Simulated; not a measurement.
# Sr7O7, PBEsol: a self-consistent calculation at fixed positions

Program: an electronic-structure code (development build), plane waves with its own PAW datasets. The cell is a slab in vacuum. It was generated, and needn't be a real material.

## Input

Lengths are in Å, energies in eV and positions fractional. Keys for the starting density, mixing and convergence are left out.

```yaml
crystal:
  lattice:
    - [3.622182, 0.0, 0.0]
    - [1.746907, 3.15243, 0.0]
    - [0.0, 0.0, 32.093191]
  atoms:
    - { symbol: Sr, position: [0.269066, 0.249762, 0.070708] }
    - { symbol: Sr, position: [0.58348, 0.537443, 0.156591] }
    - { symbol: Sr, position: [0.964961, 0.852511, 0.251446] }
    - { symbol: Sr, position: [0.28536, 0.214927, 0.347195] }
    - { symbol: Sr, position: [0.654785, 0.473353, 0.427732] }
    - { symbol: Sr, position: [0.957046, 0.858786, 0.52397] }
    - { symbol: Sr, position: [0.332163, 0.139089, 0.614403] }
    - { symbol: O, position: [0.597096, 0.557257, 0.023773] }
    - { symbol: O, position: [0.944535, 0.887119, 0.114331] }
    - { symbol: O, position: [0.318269, 0.250382, 0.208981] }
    - { symbol: O, position: [0.597863, 0.523889, 0.297291] }
    - { symbol: O, position: [0.981541, 0.834368, 0.39031] }
    - { symbol: O, position: [0.259925, 0.171105, 0.478083] }
    - { symbol: O, position: [0.647485, 0.51221, 0.566743] }
kpoints:
  mp_grid: { grid: [6, 6, 1], shift: [0.0, 0.0, 0.0] }
magnetization:
  spin_polarized: false
scf:
  occupations: { method: fermi_dirac, width: 0.0983 }
  lower_state_search: "off"
hamiltonian:
  pseudopotentials: { kind: paw }
  xc: pbesol
basis:
  ecutwfc: 420
```

## Result

- Free energy: -28386.3717 eV per cell, -2027.5980 eV per atom (its zero depends on the PAW datasets)
- Energy extrapolated to zero smearing: -28386.2511 eV per cell
- Valence electrons: 112
- k-points at the start of the run: 20
- Spin: not polarised

Electrons near each atom are the smooth valence density's integral over a sphere (radii in Å: Sr 1.40, O 0.95). The spheres may overlap, only waves up to 11 Å⁻¹ are summed, and the values aren't ionic charges.

| Atom | Electrons |
|---|---|
| Sr 1 | 8.16 |
| Sr 2 | 8.20 |
| Sr 3 | 8.20 |
| Sr 4 | 8.20 |
| Sr 5 | 8.24 |
| Sr 6 | 8.20 |
| Sr 7 | 8.09 |
| O 8 | 5.34 |
| O 9 | 5.64 |
| O 10 | 5.61 |
| O 11 | 5.59 |
| O 12 | 5.69 |
| O 13 | 5.59 |
| O 14 | 5.61 |

Long-wave Fourier components of the smooth valence density, as its integral over the cell times exp(-iG·r), in electrons:

| h k l | d, Å | Re | Im |
|---|---|---|---|
| 0 0 1 | 32.093 | -23.3 | -45.4 |
| 0 0 2 | 16.047 | 13.1 | -16.1 |
| 0 0 3 | 10.698 | -4.76 | -2.56 |
| 0 0 4 | 8.023 | -5.61 | -12.7 |
| 0 0 5 | 6.419 | 4.96 | -3.10 |
| 0 0 6 | 5.349 | -7.27 | -3.01 |
| 0 0 7 | 4.585 | -0.10 | -1.71 |
| 0 0 8 | 4.012 | 4.68 | -2.46 |
| 0 0 9 | 3.566 | -3.42 | -2.29 |
| 0 0 10 | 3.209 | 1.19 | -6.02 |
| 1 0 0 | 3.168 | -5.09 | -2.71 |
| 1 0 1 | 3.153 | -3.73 | 0.00 |
| 1 0 -1 | 3.153 | -2.74 | 1.25 |
| 0 1 0 | 3.152 | -4.83 | -4.37 |

This state isn't known to be the ground state.
